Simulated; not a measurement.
# Cs2YCl6Na, PBE: a self-consistent calculation at fixed positions

Program: an electronic-structure code (development build), plane waves with its own PAW datasets. The cell is a slab in vacuum. It was generated, and needn't be a real material.

## Input

Lengths are in Å, energies in eV and positions fractional. Keys for the starting density, mixing and convergence are left out.

```yaml
crystal:
  lattice:
    - [7.362039, 0.0, 0.0]
    - [3.763123, 6.765732, 0.0]
    - [0.0, 0.0, 19.28340955]
  atoms:
    - { symbol: Cs, position: [0.469613, 0.428607, 0.54093341] }
    - { symbol: Cs, position: [0.779937, 0.785733, 0.38271092] }
    - { symbol: "Y", position: [0.120855, 0.122357, 0.47153271] }
    - { symbol: Cl, position: [0.809549, 0.271422, 0.38386766] }
    - { symbol: Cl, position: [0.98218, 0.922728, 0.54351595] }
    - { symbol: Cl, position: [0.482078, 0.939155, 0.53869622] }
    - { symbol: Cl, position: [0.303886, 0.29317, 0.38471094] }
    - { symbol: Cl, position: [0.97504, 0.414071, 0.53833144] }
    - { symbol: Cl, position: [0.279313, 0.793089, 0.38089746] }
    - { symbol: Na, position: [0.785613, 0.766982, 0.61910254] }
kpoints:
  mp_grid: { grid: [3, 3, 1], shift: [0.0, 0.5, 0.0] }
magnetization:
  spin_polarized: false
scf:
  occupations: { method: fermi_dirac }
hamiltonian:
  pseudopotentials: { kind: paw }
  xc: pbe
basis:
  ecutwfc: 420
```

## Result

- Free energy: -23172.6748 eV per cell, -2317.2675 eV per atom (its zero depends on the PAW datasets)
- Energy extrapolated to zero smearing: -23172.6748 eV per cell
- Valence electrons: 80
- k-points at the start of the run: 5
- Spin: not polarised

Electrons near each atom are the smooth valence density's integral over a sphere (radii in Å: Cs 1.40, Y 1.40, Cl 1.28, Na 1.40). The spheres may overlap, only waves up to 11 Å⁻¹ are summed, and the values aren't ionic charges.

| Atom | Electrons |
|---|---|
| Cs 1 | 6.67 |
| Cs 2 | 6.67 |
| Y 3 | 8.88 |
| Cl 4 | 6.20 |
| Cl 5 | 6.25 |
| Cl 6 | 6.26 |
| Cl 7 | 6.17 |
| Cl 8 | 6.32 |
| Cl 9 | 6.18 |
| Na 10 | 8.23 |

Long-wave Fourier components of the smooth valence density, as its integral over the cell times exp(-iG·r), in electrons:

| h k l | d, Å | Re | Im |
|---|---|---|---|
| 0 0 1 | 19.283 | -67.4 | -8.64 |
| 0 0 2 | 9.642 | 37.1 | 9.42 |
| 0 1 0 | 6.766 | 7.85 | 1.26 |
| 1 1 0 | 6.500 | -7.01 | -5.14 |
| 1 0 0 | 6.434 | 7.94 | 1.68 |
| 0 0 3 | 6.428 | -5.82 | -1.07 |
| 0 1 1 | 6.384 | -13.1 | -0.04 |
| 0 1 -1 | 6.384 | -1.26 | 1.72 |
| 1 1 1 | 6.159 | 1.83 | 0.88 |
| 1 1 -1 | 6.159 | 8.42 | 10.5 |
| 1 0 1 | 6.103 | -13.3 | 0.09 |
| 1 0 -1 | 6.103 | -1.12 | 0.30 |
| 0 1 2 | 5.538 | 14.7 | -4.13 |
| 0 1 -2 | 5.538 | -3.73 | -7.26 |

This state isn't known to be the ground state.
